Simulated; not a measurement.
# Er2Fe4, PBE: a self-consistent calculation at fixed positions

Program: an electronic-structure code (development build), plane waves with its own PAW datasets. The cell is a known structure type with other elements put in, then strained and with its atoms displaced. It was generated, and needn't be a real material.

## Input

Lengths are in Å, energies in eV and positions fractional. Keys for the starting density, mixing and convergence are left out.

```yaml
crystal:
  lattice:
    - [-2.392683, 2.57788, 3.499261]
    - [4.796809, 0.004039, 0.004722]
    - [2.397084, 2.591307, -3.50612]
  atoms:
    - { symbol: Er, position: [0.370901, 0.142586, 0.11443] }
    - { symbol: Er, position: [0.621, 0.867999, 0.899136] }
    - { symbol: Fe, position: [0.00495, 0.999556, 0.512836] }
    - { symbol: Fe, position: [0.99163, 0.488823, 0.499005] }
    - { symbol: Fe, position: [0.488639, 0.514109, 0.492388] }
    - { symbol: Fe, position: [0.000324, 0.507132, 0.994071] }
kpoints:
  mp_grid: { grid: [4, 5, 4], shift: [0.0, 0.5, 0.0] }
magnetization:
  spin_polarized: false
scf:
  occupations: { method: fermi_dirac }
  lower_state_search: "off"
hamiltonian:
  pseudopotentials: { kind: paw }
  xc: pbe
basis:
  ecutwfc: 420
```

## Result

- Free energy: -42093.1732 eV per cell, -7015.5289 eV per atom (its zero depends on the PAW datasets)
- Energy extrapolated to zero smearing: -42092.5751 eV per cell
- Valence electrons: 108
- k-points at the start of the run: 42
- Spin: not polarised

Electrons near each atom are the smooth valence density's integral over a sphere (radii in Å: Er 1.40, Fe 1.40). The spheres may overlap, only waves up to 11 Å⁻¹ are summed, and the values aren't ionic charges.

| Atom | Electrons |
|---|---|
| Er 1 | 20.31 |
| Er 2 | 20.31 |
| Fe 3 | 16.01 |
| Fe 4 | 16.02 |
| Fe 5 | 15.97 |
| Fe 6 | 15.99 |

Long-wave Fourier components of the smooth valence density, as its integral over the cell times exp(-iG·r), in electrons:

| h k l | d, Å | Re | Im |
|---|---|---|---|
| 0 0 1 | 4.166 | 0.46 | -0.31 |
| 1 0 0 | 4.155 | 2.12 | -1.32 |
| 0 1 0 | 3.962 | -4.01 | 0.13 |
| 1 -1 -1 | 3.955 | -2.96 | -0.11 |
| 0 1 1 | 3.519 | 1.00 | 1.44 |
| 1 -1 0 | 3.513 | 2.32 | 1.40 |
| 1 0 -1 | 3.505 | -3.43 | -1.63 |
| 1 0 1 | 2.585 | -25.9 | 2.61 |
| 0 1 -1 | 2.485 | 24.7 | -0.50 |
| 1 -1 -2 | 2.484 | 24.6 | 6.15 |
| 1 1 0 | 2.483 | -25.0 | -1.01 |
| 2 -1 -1 | 2.477 | -25.1 | -1.25 |
| 1 -2 -1 | 2.398 | 24.0 | 6.23 |
| 0 1 2 | 2.167 | -31.4 | -0.93 |

This state isn't known to be the ground state.
